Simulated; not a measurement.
# OAs2Cu4, r2SCAN: a self-consistent calculation at fixed positions

Program: an electronic-structure code (development build), plane waves with its own PAW datasets. The cell is a known structure type with other elements put in, at an estimated volume. It was generated, and needn't be a real material.

## Input

Lengths are in Å, energies in eV and positions fractional. Keys for the starting density, mixing and convergence are left out.

```yaml
crystal:
  lattice:
    - [0.0, 3.943267, 0.0]
    - [3.943267, 0.0, 0.0]
    - [1.971634, 1.971634, -6.662059]
  atoms:
    - { symbol: O, position: [0.5, 0.5, 0.0] }
    - { symbol: As, position: [0.1356, 0.1356, 0.7288] }
    - { symbol: As, position: [0.8644, 0.8644, 0.2712] }
    - { symbol: Cu, position: [0.3261, 0.3261, 0.3478] }
    - { symbol: Cu, position: [0.6739, 0.6739, 0.6522] }
    - { symbol: Cu, position: [0.5, 0.0, 0.0] }
    - { symbol: Cu, position: [0.0, 0.5, 0.0] }
kpoints:
  mp_grid: { grid: [5, 5, 3], shift: [0.0, 0.0, 0.0] }
magnetization:
  spin_polarized: false
scf:
  occupations: { method: cold, width: 0.0121 }
  lower_state_search: "off"
hamiltonian:
  pseudopotentials: { kind: paw }
  xc: r2scan
basis:
  ecutwfc: 500
```

## Result

- Free energy: -36819.2827 eV per cell, -5259.8975 eV per atom (its zero depends on the PAW datasets)
- Energy extrapolated to zero smearing: -36819.2827 eV per cell
- Valence electrons: 112
- k-points at the start of the run: 24
- Spin: not polarised

Electrons near each atom are the smooth valence density's integral over a sphere (radii in Å: O 0.95, As 1.40, Cu 1.40). The spheres may overlap, only waves up to 11 Å⁻¹ are summed, and the values aren't ionic charges.

| Atom | Electrons |
|---|---|
| O 1 | 5.72 |
| As 2 | 14.04 |
| As 3 | 14.04 |
| Cu 4 | 18.20 |
| Cu 5 | 18.20 |
| Cu 6 | 18.78 |
| Cu 7 | 18.78 |

Long-wave Fourier components of the smooth valence density, as its integral over the cell times exp(-iG·r), in electrons:

| h k l | d, Å | Re | Im |
|---|---|---|---|
| 0 0 1 | 6.662 | 17.1 | 0.00 |
| 0 1 1 | 3.781 | -4.48 | 0.00 |
| 1 0 1 | 3.781 | -4.48 | 0.00 |
| 0 1 0 | 3.781 | -4.49 | 0.00 |
| 1 0 0 | 3.781 | -4.49 | 0.00 |
| 0 0 2 | 3.331 | 4.24 | 0.00 |
| 0 1 2 | 2.949 | 7.70 | 0.00 |
| 0 1 -1 | 2.949 | 7.72 | 0.00 |
| 1 0 2 | 2.949 | 7.70 | 0.00 |
| 1 0 -1 | 2.949 | 7.72 | 0.00 |
| 1 1 1 | 2.788 | 23.2 | 0.00 |
| 1 -1 0 | 2.788 | 23.3 | 0.00 |
| 1 1 0 | 2.572 | -40.9 | 0.00 |
| 1 1 2 | 2.572 | -40.9 | 0.00 |

This state isn't known to be the ground state.
